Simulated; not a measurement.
# Co4C4O12, PBE +U: a self-consistent calculation at fixed positions

Program: an electronic-structure code (development build), plane waves with its own PAW datasets. The cell is a known structure type with other elements put in, at an estimated volume. It was generated, and needn't be a real material.

## Input

Lengths are in Å, energies in eV and positions fractional. Keys for the starting density, mixing and convergence are left out.

```yaml
crystal:
  lattice:
    - [2.27424805, 1.31303783, 4.95150166]
    - [-2.27424703, 3.9391145, 0.0]
    - [6.82274211, -1.31303783, -4.95150166]
  atoms:
    - { symbol: Co, position: [0.0, 0.0, 0.0], spin: 3.0 }
    - { symbol: Co, position: [0.5, 0.0, 0.5], spin: 3.0 }
    - { symbol: Co, position: [0.0, 0.5, 0.5], spin: -3.0 }
    - { symbol: Co, position: [0.5, 0.5, 0.0], spin: -3.0 }
    - { symbol: C, position: [0.0, 0.75, 0.25] }
    - { symbol: C, position: [0.5, 0.75, 0.75] }
    - { symbol: C, position: [0.0, 0.25, 0.75] }
    - { symbol: C, position: [0.5, 0.25, 0.25] }
    - { symbol: O, position: [0.1382, 0.75, 0.3882] }
    - { symbol: O, position: [0.6382, 0.75, 0.8882] }
    - { symbol: O, position: [0.0, 0.0264, 0.25] }
    - { symbol: O, position: [0.5, 0.0264, 0.75] }
    - { symbol: O, position: [0.3618, 0.4736, 0.6118] }
    - { symbol: O, position: [0.8618, 0.4736, 0.1118] }
    - { symbol: O, position: [0.3618, 0.25, 0.1118] }
    - { symbol: O, position: [0.8618, 0.25, 0.6118] }
    - { symbol: O, position: [0.0, 0.9736, 0.75] }
    - { symbol: O, position: [0.5, 0.9736, 0.25] }
    - { symbol: O, position: [0.1382, 0.5264, 0.8882] }
    - { symbol: O, position: [0.6382, 0.5264, 0.3882] }
kpoints:
  mp_grid: { grid: [4, 5, 3], shift: [0.5, 0.0, 0.5] }
magnetization:
  spin_polarized: true
scf:
  occupations: { method: fermi_dirac, width: 0.0526 }
hamiltonian:
  pseudopotentials: { kind: paw }
  xc: pbe
  hubbard:
    projectors: all-electron-ortho-atomic
    sites: [{ species: Co, l: d, u_eff: 2.97 }]
basis:
  ecutwfc: 420
```

## Result

- Free energy: -28306.7263 eV per cell, -1415.3363 eV per atom (its zero depends on the PAW datasets)
- Energy extrapolated to zero smearing: -28306.7263 eV per cell
- Valence electrons: 156
- k-points at the start of the run: 30
- Spin: collinear
- Total spin moment of the cell: about 0.0 μB

Electrons near each atom are the smooth valence density's integral over a sphere (radii in Å: Co 1.39, C 1.06, O 0.95). The spheres may overlap, only waves up to 11 Å⁻¹ are summed, and the values aren't ionic charges. The spin moments are the program's own, from other spheres that don't overlap.

| Atom | Electrons | Spin moment, μB |
|---|---|---|
| Co 1 | 16.53 | 2.56 |
| Co 2 | 16.53 | 2.56 |
| Co 3 | 16.53 | -2.56 |
| Co 4 | 16.53 | -2.56 |
| C 5 | 6.33 | 0.00 |
| C 6 | 6.33 | 0.00 |
| C 7 | 6.33 | 0.00 |
| C 8 | 6.33 | 0.00 |
| O 9 | 6.06 | 0.00 |
| O 10 | 6.06 | 0.00 |
| O 11 | 6.06 | 0.00 |
| O 12 | 6.06 | 0.00 |
| O 13 | 6.06 | 0.00 |
| O 14 | 6.06 | 0.00 |
| O 15 | 6.06 | 0.00 |
| O 16 | 6.06 | 0.00 |
| O 17 | 6.06 | 0.00 |
| O 18 | 6.06 | 0.00 |
| O 19 | 6.06 | 0.00 |
| O 20 | 6.06 | 0.00 |

Long-wave Fourier components of the smooth valence density, as its integral over the cell times exp(-iG·r), in electrons:

| h k l | d, Å | Re | Im |
|---|---|---|---|
| 1 1 -1 | 3.480 | 30.9 | 0.00 |
| 0 0 2 | 3.480 | 30.9 | 0.00 |
| 1 -1 1 | 3.480 | 30.9 | 0.00 |
| 1 -1 -1 | 2.702 | 65.4 | 0.00 |
| 2 0 0 | 2.702 | 65.4 | 0.00 |
| 1 1 -3 | 2.702 | 65.4 | 0.00 |
| 2 0 -2 | 2.476 | -7.99 | 0.00 |
| 1 1 1 | 2.274 | 29.5 | 0.00 |
| 0 2 -2 | 2.274 | 29.5 | 0.00 |
| 1 -1 3 | 2.274 | 29.5 | 0.00 |
| 0 1 2 | 2.067 | -29.2 | 0.00 |
| 2 1 0 | 2.067 | 29.2 | 0.00 |
| 1 -2 1 | 2.067 | 29.2 | 0.00 |
| 1 2 -3 | 2.067 | -29.2 | 0.00 |

This state isn't known to be the ground state.
